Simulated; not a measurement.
# Pr4Ge8Ru4, PBE: a self-consistent calculation at fixed positions

Program: an electronic-structure code (development build), plane waves with its own PAW datasets. The cell is a known structure type with other elements put in, at an estimated volume. It was generated, and needn't be a real material.

## Input

Lengths are in Å, energies in eV and positions fractional. Keys for the starting density, mixing and convergence are left out.

```yaml
crystal:
  lattice:
    - [0.0, 8.818044, 0.0]
    - [4.303373, 0.0, 0.0]
    - [2.151687, 4.409022, -8.23279]
  atoms:
    - { symbol: Pr, position: [0.70395, 0.20395, 0.5921] }
    - { symbol: Pr, position: [0.29605, 0.79605, 0.4079] }
    - { symbol: Pr, position: [0.26022, 0.0, 0.0] }
    - { symbol: Pr, position: [0.73978, 0.0, 0.0] }
    - { symbol: Ge, position: [0.35258, 0.19582, 0.60836] }
    - { symbol: Ge, position: [0.03906, 0.19582, 0.60836] }
    - { symbol: Ge, position: [0.64742, 0.80418, 0.39164] }
    - { symbol: Ge, position: [0.96094, 0.80418, 0.39164] }
    - { symbol: Ge, position: [0.92037, 0.42037, 0.15926] }
    - { symbol: Ge, position: [0.07963, 0.57963, 0.84074] }
    - { symbol: Ge, position: [0.57696, 0.57696, 0.84608] }
    - { symbol: Ge, position: [0.42304, 0.42304, 0.15392] }
    - { symbol: Ru, position: [0.60116, 0.35219, 0.29562] }
    - { symbol: Ru, position: [0.10322, 0.35219, 0.29562] }
    - { symbol: Ru, position: [0.39884, 0.64781, 0.70438] }
    - { symbol: Ru, position: [0.89678, 0.64781, 0.70438] }
kpoints:
  mp_grid: { grid: [3, 4, 3], shift: [0.0, 0.0, 0.5] }
magnetization:
  spin_polarized: false
scf:
  occupations: { method: fermi_dirac }
  lower_state_search: "off"
hamiltonian:
  pseudopotentials: { kind: paw }
  xc: pbe
basis:
  ecutwfc: 420
```

## Result

- Free energy: -85620.9224 eV per cell, -5351.3077 eV per atom (its zero depends on the PAW datasets)
- Energy extrapolated to zero smearing: -85620.1745 eV per cell
- Valence electrons: 228
- k-points at the start of the run: 14
- Spin: not polarised

Electrons near each atom are the smooth valence density's integral over a sphere (radii in Å: Pr 1.40, Ge 1.40, Ru 1.40). The spheres may overlap, only waves up to 11 Å⁻¹ are summed, and the values aren't ionic charges.

| Atom | Electrons |
|---|---|
| Pr 1 | 10.51 |
| Pr 2 | 10.51 |
| Pr 3 | 10.35 |
| Pr 4 | 10.35 |
| Ge 5 | 13.22 |
| Ge 6 | 13.22 |
| Ge 7 | 13.22 |
| Ge 8 | 13.22 |
| Ge 9 | 13.02 |
| Ge 10 | 13.02 |
| Ge 11 | 13.24 |
| Ge 12 | 13.24 |
| Ru 13 | 15.39 |
| Ru 14 | 15.39 |
| Ru 15 | 15.39 |
| Ru 16 | 15.39 |

Long-wave Fourier components of the smooth valence density, as its integral over the cell times exp(-iG·r), in electrons:

| h k l | d, Å | Re | Im |
|---|---|---|---|
| 0 0 1 | 8.233 | -25.0 | 0.00 |
| 1 0 0 | 7.774 | 1.31 | 0.00 |
| 1 0 1 | 7.774 | 1.31 | 0.00 |
| 1 0 2 | 4.660 | -10.6 | 0.00 |
| 1 0 -1 | 4.660 | -10.6 | 0.00 |
| 2 0 1 | 4.409 | -21.8 | 0.00 |
| 0 1 1 | 4.163 | -33.4 | 0.00 |
| 0 1 0 | 4.163 | -33.4 | 0.00 |
| 0 0 2 | 4.116 | -26.5 | 0.00 |
| 2 0 0 | 3.887 | 23.1 | 0.00 |
| 2 0 2 | 3.887 | 23.1 | 0.00 |
| 1 1 1 | 3.867 | 8.49 | 0.00 |
| 1 -1 0 | 3.867 | 8.49 | 0.00 |
| 1 1 0 | 3.500 | -7.00 | 0.00 |

This state isn't known to be the ground state.
